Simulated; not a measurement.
# BrBaGeH, r2SCANh: a self-consistent calculation at fixed positions

Program: an electronic-structure code (development build), plane waves with its own PAW datasets. The cell is a known structure type with other elements put in, at an estimated volume. It was generated, and needn't be a real material.

## Input

Lengths are in Å, energies in eV and positions fractional. Keys for the starting density, mixing and convergence are left out.

```yaml
crystal:
  lattice:
    - [2.327776, 4.031821, 0.0]
    - [-2.327776, 4.031821, 0.0]
    - [0.0, 0.0, 5.605535]
  atoms:
    - { symbol: Br, position: [0.6667, 0.6666, 0.5506] }
    - { symbol: Ba, position: [0.0, 0.0, 0.0] }
    - { symbol: Ge, position: [0.3333, 0.3334, 0.4463] }
    - { symbol: H, position: [0.6667, 0.6666, 0.883] }
kpoints:
  mp_grid: { grid: [3, 3, 2], shift: [0, 0, 0] }
magnetization:
  spin_polarized: false
scf:
  occupations: { method: cold, width: 0.0186 }
hamiltonian:
  pseudopotentials: { kind: paw }
  xc: r2scanh
basis:
  ecutwfc: 500
```

## Result

The hybrid ran on the mesh above. Its free energy and density were then corrected to a 5×5×3 mesh, by adding the change that an r2SCAN run showed between the two meshes.

- Free energy: -13075.2074 eV per cell, -3268.8018 eV per atom (its zero depends on the PAW datasets)
- Valence electrons: 32
- k-points at the start of the run: 8
- Spin: not polarised

Electrons near each atom are the smooth valence density's integral over a sphere (radii in Å: Br 1.40, Ba 1.40, Ge 1.40, H 0.66). The spheres may overlap, only waves up to 11 Å⁻¹ are summed, and the values aren't ionic charges.

| Atom | Electrons |
|---|---|
| Br 1 | 6.10 |
| Ba 2 | 7.31 |
| Ge 3 | 12.63 |
| H 4 | 0.65 |

Long-wave Fourier components of the smooth valence density, as its integral over the cell times exp(-iG·r), in electrons:

| h k l | d, Å | Re | Im |
|---|---|---|---|
| 0 0 1 | 5.606 | -8.95 | -1.81 |
| 0 1 0 | 4.032 | -3.11 | -5.18 |
| 1 0 0 | 4.032 | -3.09 | -5.20 |
| 1 1 0 | 4.032 | -3.09 | 5.20 |
| 0 1 1 | 3.273 | 5.77 | 7.06 |
| 0 1 -1 | 3.273 | 14.1 | 5.20 |
| 1 0 1 | 3.273 | 5.75 | 7.08 |
| 1 0 -1 | 3.273 | 14.1 | 5.21 |
| 1 1 1 | 3.273 | 14.1 | -5.21 |
| 1 1 -1 | 3.273 | 5.75 | -7.08 |
| 0 0 2 | 2.803 | 12.2 | 4.84 |
| 1 2 0 | 2.328 | 12.2 | 0.00 |
| 1 -1 0 | 2.328 | 12.2 | 0.00 |
| 2 1 0 | 2.328 | 12.2 | 0.00 |

This state isn't known to be the ground state.
